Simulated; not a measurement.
# SnAlAg2, PBE: a self-consistent calculation at fixed positions

Program: an electronic-structure code (development build), plane waves with its own PAW datasets. The cell is a known structure type with other elements put in, then strained and with its atoms displaced. It was generated, and needn't be a real material.

## Input

Lengths are in Å, energies in eV and positions fractional. Keys for the starting density, mixing and convergence are left out.

```yaml
crystal:
  lattice:
    - [-0.16787, 3.427271, 3.466341]
    - [3.207465, -0.041568, 3.340038]
    - [3.195828, 3.289332, -0.029931]
  atoms:
    - { symbol: Sn, position: [0.77343, 0.767306, 0.721091] }
    - { symbol: Al, position: [0.228724, 0.243978, 0.238793] }
    - { symbol: Ag, position: [0.492093, 0.50289, 0.510856] }
    - { symbol: Ag, position: [0.999831, 0.000339, 0.007299] }
kpoints:
  mp_grid: { grid: [5, 5, 5], shift: [0.0, 0.5, 0.0] }
magnetization:
  spin_polarized: false
scf:
  occupations: { method: fermi_dirac, width: 0.0378 }
  lower_state_search: "off"
hamiltonian:
  pseudopotentials: { kind: paw }
  xc: pbe
basis:
  ecutwfc: 420
```

## Result

- Free energy: -21742.1016 eV per cell, -5435.5254 eV per atom (its zero depends on the PAW datasets)
- Energy extrapolated to zero smearing: -21742.0979 eV per cell
- Valence electrons: 55
- k-points at the start of the run: 63
- Spin: not polarised

Electrons near each atom are the smooth valence density's integral over a sphere (radii in Å: Sn 1.40, Al 1.40, Ag 1.40). The spheres may overlap, only waves up to 11 Å⁻¹ are summed, and the values aren't ionic charges.

| Atom | Electrons |
|---|---|
| Sn 1 | 12.30 |
| Al 2 | 1.92 |
| Ag 3 | 18.11 |
| Ag 4 | 18.14 |

Long-wave Fourier components of the smooth valence density, as its integral over the cell times exp(-iG·r), in electrons:

| h k l | d, Å | Re | Im |
|---|---|---|---|
| 1 0 0 | 4.046 | 1.64 | 8.06 |
| 0 1 0 | 3.851 | 1.11 | 8.91 |
| 0 0 1 | 3.831 | -1.67 | 8.88 |
| 1 1 1 | 3.782 | -0.97 | -8.82 |
| 1 1 0 | 3.414 | 18.0 | 2.57 |
| 1 0 1 | 3.374 | 17.6 | -1.34 |
| 0 1 1 | 3.280 | 17.3 | -2.53 |
| 2 1 1 | 2.433 | 27.5 | -1.77 |
| 1 0 -1 | 2.421 | 27.1 | -0.37 |
| 1 -1 0 | 2.417 | 27.5 | 0.49 |
| 0 1 -1 | 2.369 | 26.6 | -0.85 |
| 1 2 1 | 2.313 | 26.0 | -2.17 |
| 1 1 2 | 2.292 | 25.7 | -1.31 |
| 2 1 0 | 2.102 | -2.14 | -5.93 |

This state isn't known to be the ground state.
